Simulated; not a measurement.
# Pr2CuO4, a composed functional: a self-consistent calculation at fixed positions

Program: an electronic-structure code (development build), plane waves with its own PAW datasets. The cell is a slab in vacuum. It was generated, and needn't be a real material.

## Input

Lengths are in Å, energies in eV and positions fractional. Keys for the starting density, mixing and convergence are left out.

```yaml
crystal:
  lattice:
    - [6.787314, 0.0, 0.0]
    - [1.021053, -3.683863, 0.0]
    - [0.0, 0.0, 18.847642]
  atoms:
    - { symbol: Pr, position: [0.392788, 0.264649, 0.16368], spin: 2.0 }
    - { symbol: Pr, position: [0.713899, 0.620525, 0.025354], spin: 2.0 }
    - { symbol: Cu, position: [0.092965, 0.926232, 0.089877], spin: 1.0 }
    - { symbol: O, position: [0.190491, 0.842131, 0.19408] }
    - { symbol: O, position: [0.055366, 0.387236, 0.095567] }
    - { symbol: O, position: [0.525176, 0.195148, 0.018579] }
    - { symbol: O, position: [0.641299, 0.657213, 0.143811] }
kpoints:
  mp_grid: { grid: [3, 5, 1], shift: [0.5, 0.0, 0.0] }
magnetization:
  spin_polarized: true
scf:
  occupations: { method: fermi_dirac }
hamiltonian:
  pseudopotentials: { kind: paw }
  xc: { exchange: { b88: 0.2, rpbe: 0.8 }, correlation: pbe }
basis:
  ecutwfc: 420
```

## Result

- Free energy: -22806.9672 eV per cell, -3258.1382 eV per atom (its zero depends on the PAW datasets)
- Energy extrapolated to zero smearing: -22806.8091 eV per cell
- Valence electrons: 69
- k-points at the start of the run: 8
- Spin: collinear
- Total spin moment of the cell: about 3.0 μB

Electrons near each atom are the smooth valence density's integral over a sphere (radii in Å: Pr 1.40, Cu 1.40, O 0.95). The spheres may overlap, only waves up to 11 Å⁻¹ are summed, and the values aren't ionic charges. The spin moments are the program's own, from other spheres that don't overlap.

| Atom | Electrons | Spin moment, μB |
|---|---|---|
| Pr 1 | 10.33 | 1.64 |
| Pr 2 | 10.49 | 1.73 |
| Cu 3 | 19.04 | -0.17 |
| O 4 | 5.54 | -0.21 |
| O 5 | 5.66 | -0.08 |
| O 6 | 5.59 | -0.08 |
| O 7 | 5.55 | -0.12 |

Long-wave Fourier components of the smooth valence density, as its integral over the cell times exp(-iG·r), in electrons:

| h k l | d, Å | Re | Im |
|---|---|---|---|
| 0 0 1 | 18.848 | 51.5 | -37.4 |
| 0 0 2 | 9.424 | 15.5 | -47.1 |
| 1 0 0 | 6.541 | 2.56 | -8.15 |
| 0 0 3 | 6.282 | -9.41 | -30.1 |
| 1 0 1 | 6.179 | -8.25 | -3.96 |
| 1 0 -1 | 6.179 | 14.7 | 0.83 |
| 1 0 2 | 5.373 | -8.41 | 3.29 |
| 1 0 -2 | 5.373 | 14.5 | 17.8 |
| 0 0 4 | 4.712 | -11.5 | -9.20 |
| 1 0 3 | 4.531 | -4.24 | 2.48 |
| 1 0 -3 | 4.531 | 1.10 | 28.6 |
| 1 0 4 | 3.823 | -7.62 | -3.04 |
| 1 0 -4 | 3.823 | -14.7 | 26.3 |
| 0 0 5 | 3.769 | -3.27 | -1.13 |

This state isn't known to be the ground state. An open f shell has many self-consistent states, and a run often ends in a higher one.
